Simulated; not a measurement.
# Ag2HoIn, PBE: a self-consistent calculation at fixed positions

Program: an electronic-structure code (development build), plane waves with its own PAW datasets. The cell is a crystal's, with a point defect. It was generated, and needn't be a real material.

## Input

Lengths are in Å, energies in eV and positions fractional. Keys for the starting density, mixing and convergence are left out.

```yaml
crystal:
  lattice:
    - [-0.018892, 3.575064, 3.581491]
    - [3.591751, -0.043656, 3.606255]
    - [3.494608, 3.502685, 0.053487]
  atoms:
    - { symbol: Ag, position: [0.505916, 0.510563, 0.496385] }
    - { symbol: Ho, position: [0.243021, 0.256316, 0.247242] }
    - { symbol: Ag, position: [0.753535, 0.740819, 0.752457] }
    - { symbol: In, position: [0.005616, 0.998514, 0.9956] }
kpoints:
  mp_grid: { grid: [4, 4, 5], shift: [0.5, 0.0, 0.5] }
magnetization:
  spin_polarized: false
scf:
  occupations: { method: fermi_dirac }
  lower_state_search: "off"
hamiltonian:
  pseudopotentials: { kind: paw }
  xc: pbe
basis:
  ecutwfc: 420
```

## Result

- Free energy: -32096.9338 eV per cell, -8024.2334 eV per atom (its zero depends on the PAW datasets)
- Energy extrapolated to zero smearing: -32096.5634 eV per cell
- Valence electrons: 72
- k-points at the start of the run: 40
- Spin: not polarised

Electrons near each atom are the smooth valence density's integral over a sphere (radii in Å: Ag 1.40, Ho 1.40, In 1.40). The spheres may overlap, only waves up to 11 Å⁻¹ are summed, and the values aren't ionic charges.

| Atom | Electrons |
|---|---|
| Ag 1 | 18.04 |
| Ho 2 | 18.96 |
| Ag 3 | 17.98 |
| In 4 | 11.51 |

Long-wave Fourier components of the smooth valence density, as its integral over the cell times exp(-iG·r), in electrons:

| h k l | d, Å | Re | Im |
|---|---|---|---|
| 0 1 0 | 4.174 | -7.16 | 0.06 |
| 1 0 0 | 4.136 | -4.60 | -0.79 |
| 1 1 1 | 4.106 | -5.65 | 2.25 |
| 0 0 1 | 4.025 | -5.12 | -1.07 |
| 1 1 0 | 3.566 | -6.47 | -2.26 |
| 1 0 1 | 3.559 | -6.36 | -0.66 |
| 0 1 1 | 3.551 | -6.39 | -0.55 |
| 1 -1 0 | 2.556 | 40.5 | 0.16 |
| 1 2 1 | 2.545 | 40.2 | -0.91 |
| 2 1 1 | 2.530 | 40.0 | -0.75 |
| 0 1 -1 | 2.509 | 39.7 | -0.97 |
| 1 0 -1 | 2.489 | 39.5 | -0.80 |
| 1 1 2 | 2.474 | 39.2 | 0.07 |
| 0 2 1 | 2.173 | -2.37 | 2.42 |

This state isn't known to be the ground state.
